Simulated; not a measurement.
# Si4Er4Rh4, PBE: a self-consistent calculation at fixed positions

Program: an electronic-structure code (development build), plane waves with its own PAW datasets. The cell is a known structure type with other elements put in, then strained and with its atoms displaced. It was generated, and needn't be a real material.

## Input

Lengths are in Å, energies in eV and positions fractional. Keys for the starting density, mixing and convergence are left out.

```yaml
crystal:
  lattice:
    - [6.724723, -0.089224, -0.083569]
    - [-0.052799, 3.987572, 0.056935]
    - [-0.094832, 0.10918, 7.636355]
  atoms:
    - { symbol: Si, position: [0.756482, 0.244593, 0.385154] }
    - { symbol: Si, position: [0.759386, 0.747733, 0.888503] }
    - { symbol: Si, position: [0.244782, 0.261746, 0.122847] }
    - { symbol: Si, position: [0.262382, 0.714384, 0.634976] }
    - { symbol: Er, position: [0.954171, 0.215709, 0.676032] }
    - { symbol: Er, position: [0.525059, 0.748154, 0.182553] }
    - { symbol: Er, position: [0.468057, 0.212292, 0.845891] }
    - { symbol: Er, position: [0.026321, 0.709261, 0.367781] }
    - { symbol: Rh, position: [0.361983, 0.272533, 0.464432] }
    - { symbol: Rh, position: [0.14764, 0.750219, 0.932978] }
    - { symbol: Rh, position: [0.855919, 0.257636, 0.041909] }
    - { symbol: Rh, position: [0.649155, 0.751811, 0.555347] }
kpoints:
  mp_grid: { grid: [3, 5, 3], shift: [0.5, 0.5, 0.0] }
magnetization:
  spin_polarized: false
scf:
  occupations: { method: fermi_dirac }
  lower_state_search: "off"
hamiltonian:
  pseudopotentials: { kind: paw }
  xc: pbe
basis:
  ecutwfc: 420
```

## Result

- Free energy: -76507.2692 eV per cell, -6375.6058 eV per atom (its zero depends on the PAW datasets)
- Energy extrapolated to zero smearing: -76506.2324 eV per cell
- Valence electrons: 172
- k-points at the start of the run: 23
- Spin: not polarised

Electrons near each atom are the smooth valence density's integral over a sphere (radii in Å: Si 1.40, Er 1.40, Rh 1.40). The spheres may overlap, only waves up to 11 Å⁻¹ are summed, and the values aren't ionic charges.

| Atom | Electrons |
|---|---|
| Si 1 | 3.71 |
| Si 2 | 3.76 |
| Si 3 | 3.55 |
| Si 4 | 3.79 |
| Er 5 | 20.30 |
| Er 6 | 20.19 |
| Er 7 | 20.25 |
| Er 8 | 20.28 |
| Rh 9 | 16.37 |
| Rh 10 | 16.40 |
| Rh 11 | 16.40 |
| Rh 12 | 16.41 |

Long-wave Fourier components of the smooth valence density, as the integral over the cell of the density times exp(-iG·r), in electrons:

| h k l | d, Å | Re | Im |
|---|---|---|---|
| 0 0 1 | 7.632 | -3.31 | 5.73 |
| 1 0 0 | 6.721 | -0.61 | 2.00 |
| 1 0 -1 | 5.106 | -4.85 | -5.44 |
| 1 0 1 | 4.985 | -4.48 | 3.20 |
| 0 1 0 | 3.985 | 0.25 | 0.36 |
| 0 0 2 | 3.816 | 12.6 | 6.76 |
| 0 1 1 | 3.574 | 38.1 | 4.00 |
| 0 1 -1 | 3.493 | -29.1 | -15.4 |
| 1 -1 0 | 3.468 | -5.14 | 2.37 |
| 1 1 0 | 3.390 | -1.84 | 2.22 |
| 2 0 0 | 3.361 | 39.6 | 5.70 |
| 1 0 -2 | 3.354 | -22.4 | -5.05 |
| 1 0 2 | 3.284 | 30.5 | 2.15 |
| 1 -1 -1 | 3.202 | -29.0 | -0.97 |

This state isn't known to be the ground state. Spin polarisation was switched off, and a magnetic state may lie much lower.
